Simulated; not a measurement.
# Cs2Sm2Mn2Se6, PBE: a self-consistent calculation at fixed positions

Program: an electronic-structure code (development build), plane waves with its own PAW datasets. The cell is strained, with displaced atoms. It was generated, and needn't be a real material.

## Input

Lengths are in Å, energies in eV and positions fractional. Keys for the starting density, mixing and convergence are left out.

```yaml
crystal:
  lattice:
    - [4.151978, 0.014164, 0.00332]
    - [2.049874, -7.690351, 0.032991]
    - [-0.008744, 0.044751, -10.875215]
  atoms:
    - { symbol: Cs, position: [0.704642, 0.551529, 0.754345] }
    - { symbol: Cs, position: [0.252584, 0.494069, 0.273849] }
    - { symbol: Sm, position: [0.025796, 0.996805, 0.990485] }
    - { symbol: Sm, position: [0.943443, 0.986892, 0.513137] }
    - { symbol: Mn, position: [0.501175, 0.047523, 0.727251] }
    - { symbol: Mn, position: [0.521678, 0.909185, 0.257599] }
    - { symbol: Se, position: [0.439524, 0.255921, 0.962318] }
    - { symbol: Se, position: [0.591923, 0.751011, 0.457199] }
    - { symbol: Se, position: [0.588612, 0.78079, 0.050597] }
    - { symbol: Se, position: [0.370747, 0.208846, 0.536213] }
    - { symbol: Se, position: [0.127333, 0.844233, 0.744019] }
    - { symbol: Se, position: [0.039133, 0.074224, 0.245982] }
kpoints:
  mp_grid: { grid: [5, 3, 2], shift: [0.0, 0.5, 0.5] }
magnetization:
  spin_polarized: false
scf:
  occupations: { method: fermi_dirac }
  lower_state_search: "off"
hamiltonian:
  pseudopotentials: { kind: paw }
  xc: pbe
basis:
  ecutwfc: 420
```

## Result

- Free energy: -68443.5438 eV per cell, -5703.6286 eV per atom (its zero depends on the PAW datasets)
- Energy extrapolated to zero smearing: -68442.7240 eV per cell
- Valence electrons: 176
- k-points at the start of the run: 15
- Spin: not polarised

Electrons near each atom are the smooth valence density's integral over a sphere (radii in Å: Cs 1.40, Sm 1.40, Mn 1.40, Se 1.40). The spheres may overlap, only waves up to 11 Å⁻¹ are summed, and the values aren't ionic charges.

| Atom | Electrons |
|---|---|
| Cs 1 | 6.74 |
| Cs 2 | 6.70 |
| Sm 3 | 13.78 |
| Sm 4 | 13.88 |
| Mn 5 | 14.21 |
| Mn 6 | 14.66 |
| Se 7 | 14.95 |
| Se 8 | 15.11 |
| Se 9 | 15.14 |
| Se 10 | 15.17 |
| Se 11 | 15.16 |
| Se 12 | 15.27 |

Long-wave Fourier components of the smooth valence density, as its integral over the cell times exp(-iG·r), in electrons:

| h k l | d, Å | Re | Im |
|---|---|---|---|
| 0 0 1 | 10.875 | -4.15 | 0.31 |
| 0 1 0 | 7.697 | 67.3 | 12.9 |
| 0 1 -1 | 6.307 | -8.30 | -0.65 |
| 0 1 1 | 6.258 | 2.06 | -3.55 |
| 0 0 2 | 5.438 | 8.21 | -3.59 |
| 0 1 -2 | 4.458 | -3.67 | -0.92 |
| 0 1 2 | 4.424 | -3.14 | -19.1 |
| 1 0 0 | 4.016 | -25.3 | -8.94 |
| 1 1 0 | 4.002 | -11.0 | -6.21 |
| 0 2 0 | 3.849 | -1.01 | 5.13 |
| 1 0 1 | 3.768 | 5.40 | -2.05 |
| 1 0 -1 | 3.766 | -5.73 | 1.17 |
| 1 1 -1 | 3.760 | 27.9 | -5.06 |
| 1 1 1 | 3.751 | -12.1 | 4.42 |

This state isn't known to be the ground state.
